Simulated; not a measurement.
# Fe2Yb2Ge2Cl4Be2, r2SCAN: a self-consistent calculation at fixed positions

Program: an electronic-structure code (development build), plane waves with its own PAW datasets. The cell is a stack of two films. It was generated, and needn't be a real material.

## Input

Lengths are in Å, energies in eV and positions fractional. Keys for the starting density, mixing and convergence are left out.

```yaml
crystal:
  lattice:
    - [5.849666, 0.007045, -0.009927]
    - [-1.990169, 5.073305, 0.003469]
    - [-0.015391, 0.000145, 9.072147]
  atoms:
    - { symbol: Fe, position: [0.106358, 0.816349, 0.081269] }
    - { symbol: Fe, position: [0.380293, 0.106688, 0.321393] }
    - { symbol: Yb, position: [0.920403, 0.218813, 0.174873] }
    - { symbol: Yb, position: [0.578401, 0.687401, 0.219244] }
    - { symbol: Ge, position: [0.435154, 0.20586, 0.066113] }
    - { symbol: Ge, position: [0.064587, 0.719359, 0.328979] }
    - { symbol: Cl, position: [0.989303, 0.43067, 0.88857] }
    - { symbol: Cl, position: [0.449734, 0.164431, 0.803579] }
    - { symbol: Cl, position: [0.184071, 0.533994, 0.505734] }
    - { symbol: Cl, position: [0.80939, 0.846977, 0.687037] }
    - { symbol: Be, position: [0.716105, 0.548405, 0.845106] }
    - { symbol: Be, position: [0.716607, 0.060682, 0.839996] }
kpoints:
  mp_grid: { grid: [4, 4, 2], shift: [0.5, 0.5, 0.5] }
magnetization:
  spin_polarized: false
scf:
  occupations: { method: fermi_dirac }
  lower_state_search: standard
hamiltonian:
  pseudopotentials: { kind: paw }
  xc: r2scan
basis:
  ecutwfc: 500
```

## Result

- Free energy: -49710.0226 eV per cell, -4142.5019 eV per atom (its zero depends on the PAW datasets)
- Energy extrapolated to zero smearing: -49709.8170 eV per cell
- Valence electrons: 140
- k-points at the start of the run: 16
- Spin: not polarised

Electrons near each atom are the smooth valence density's integral over a sphere (radii in Å: Fe 1.40, Yb 1.40, Ge 1.40, Cl 1.28, Be 1.31). The spheres may overlap, only waves up to 11 Å⁻¹ are summed, and the values aren't ionic charges.

| Atom | Electrons |
|---|---|
| Fe 1 | 15.65 |
| Fe 2 | 15.59 |
| Yb 3 | 22.10 |
| Yb 4 | 22.06 |
| Ge 5 | 13.26 |
| Ge 6 | 13.44 |
| Cl 7 | 6.38 |
| Cl 8 | 6.42 |
| Cl 9 | 6.27 |
| Cl 10 | 6.29 |
| Be 11 | 2.11 |
| Be 12 | 2.44 |

Long-wave Fourier components of the smooth valence density, as its integral over the cell times exp(-iG·r), in electrons:

| h k l | d, Å | Re | Im |
|---|---|---|---|
| 0 0 1 | 9.072 | 27.3 | -61.8 |
| 1 0 0 | 5.448 | 4.80 | -7.24 |
| 0 1 0 | 5.076 | 9.66 | 1.86 |
| 1 0 -1 | 4.677 | 8.06 | 4.21 |
| 1 0 1 | 4.664 | -3.13 | 5.09 |
| 1 -1 0 | 4.654 | -5.07 | -14.5 |
| 0 0 2 | 4.536 | -32.3 | -17.6 |
| 0 1 1 | 4.430 | 11.9 | -17.8 |
| 0 1 -1 | 4.429 | -0.53 | -6.47 |
| 1 -1 -1 | 4.145 | 0.66 | -4.62 |
| 1 -1 1 | 4.136 | -0.78 | -6.12 |
| 1 0 -2 | 3.491 | -3.31 | -11.3 |
| 1 0 2 | 3.481 | 20.9 | -24.6 |
| 0 1 2 | 3.382 | -6.00 | -9.99 |

This state isn't known to be the ground state.
